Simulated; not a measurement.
# Ge4Au4Ca4, PBE: a self-consistent calculation at fixed positions

Program: an electronic-structure code (development build), plane waves with its own PAW datasets. The cell is a slab in vacuum. It was generated, and needn't be a real material.

## Input

Lengths are in Å, energies in eV and positions fractional. Keys for the starting density, mixing and convergence are left out.

```yaml
crystal:
  lattice:
    - [4.640105, 0.0, 0.0]
    - [-0.103473, 7.905697, 0.0]
    - [0.0, 0.0, 23.1770927]
  atoms:
    - { symbol: Ge, position: [0.243912, 0.078711, 0.36674143] }
    - { symbol: Ge, position: [0.715868, 0.577476, 0.41093174] }
    - { symbol: Ge, position: [0.238963, 0.415456, 0.52541272] }
    - { symbol: Ge, position: [0.76043, 0.913869, 0.57079026] }
    - { symbol: Au, position: [0.222559, 0.416013, 0.4020242] }
    - { symbol: Au, position: [0.746274, 0.901247, 0.36885532] }
    - { symbol: Au, position: [0.256531, 0.081348, 0.56141643] }
    - { symbol: Au, position: [0.77723, 0.586921, 0.5346626] }
    - { symbol: Ca, position: [0.253165, 0.69942, 0.63150135] }
    - { symbol: Ca, position: [0.747251, 0.190514, 0.46224624] }
    - { symbol: Ca, position: [0.243767, 0.809045, 0.47330562] }
    - { symbol: Ca, position: [0.792203, 0.29267, 0.63325858] }
kpoints:
  mp_grid: { grid: [4, 3, 1], shift: [0.5, 0.0, 0.0] }
magnetization:
  spin_polarized: false
scf:
  occupations: { method: fermi_dirac }
  lower_state_search: "off"
hamiltonian:
  pseudopotentials: { kind: paw }
  xc: pbe
efield:
  axis: 3
  dipole_correction: true
basis:
  ecutwfc: 420
```

## Result

- Free energy: -77048.1021 eV per cell, -6420.6752 eV per atom (its zero depends on the PAW datasets)
- Energy extrapolated to zero smearing: -77047.9438 eV per cell
- Valence electrons: 172
- k-points at the start of the run: 6
- Spin: not polarised

Electrons near each atom are the smooth valence density's integral over a sphere (radii in Å: Ge 1.40, Au 1.40, Ca 1.40). The spheres may overlap, only waves up to 11 Å⁻¹ are summed, and the values aren't ionic charges.

| Atom | Electrons |
|---|---|
| Ge 1 | 12.64 |
| Ge 2 | 12.73 |
| Ge 3 | 12.80 |
| Ge 4 | 12.85 |
| Au 5 | 17.80 |
| Au 6 | 17.75 |
| Au 7 | 17.85 |
| Au 8 | 17.86 |
| Ca 9 | 8.32 |
| Ca 10 | 8.38 |
| Ca 11 | 8.40 |
| Ca 12 | 8.28 |

Long-wave Fourier components of the smooth valence density, as its integral over the cell times exp(-iG·r), in electrons:

| h k l | d, Å | Re | Im |
|---|---|---|---|
| 0 0 1 | 23.177 | -144 | -12.5 |
| 0 0 2 | 11.588 | 76.1 | 14.5 |
| 0 1 0 | 7.906 | 0.66 | 1.82 |
| 0 0 3 | 7.726 | -5.63 | -2.11 |
| 0 1 1 | 7.482 | 3.34 | -4.96 |
| 0 1 -1 | 7.482 | 3.30 | 2.24 |
| 0 1 2 | 6.531 | -11.2 | -0.76 |
| 0 1 -2 | 6.531 | -12.8 | 1.41 |
| 0 0 4 | 5.794 | -35.5 | -19.4 |
| 0 1 3 | 5.525 | 15.7 | 14.1 |
| 0 1 -3 | 5.525 | 20.3 | -13.2 |
| 0 1 4 | 4.673 | -12.8 | -25.0 |
| 0 1 -4 | 4.673 | -19.6 | 24.1 |
| 1 0 0 | 4.640 | 5.76 | -0.47 |

This state isn't known to be the ground state.
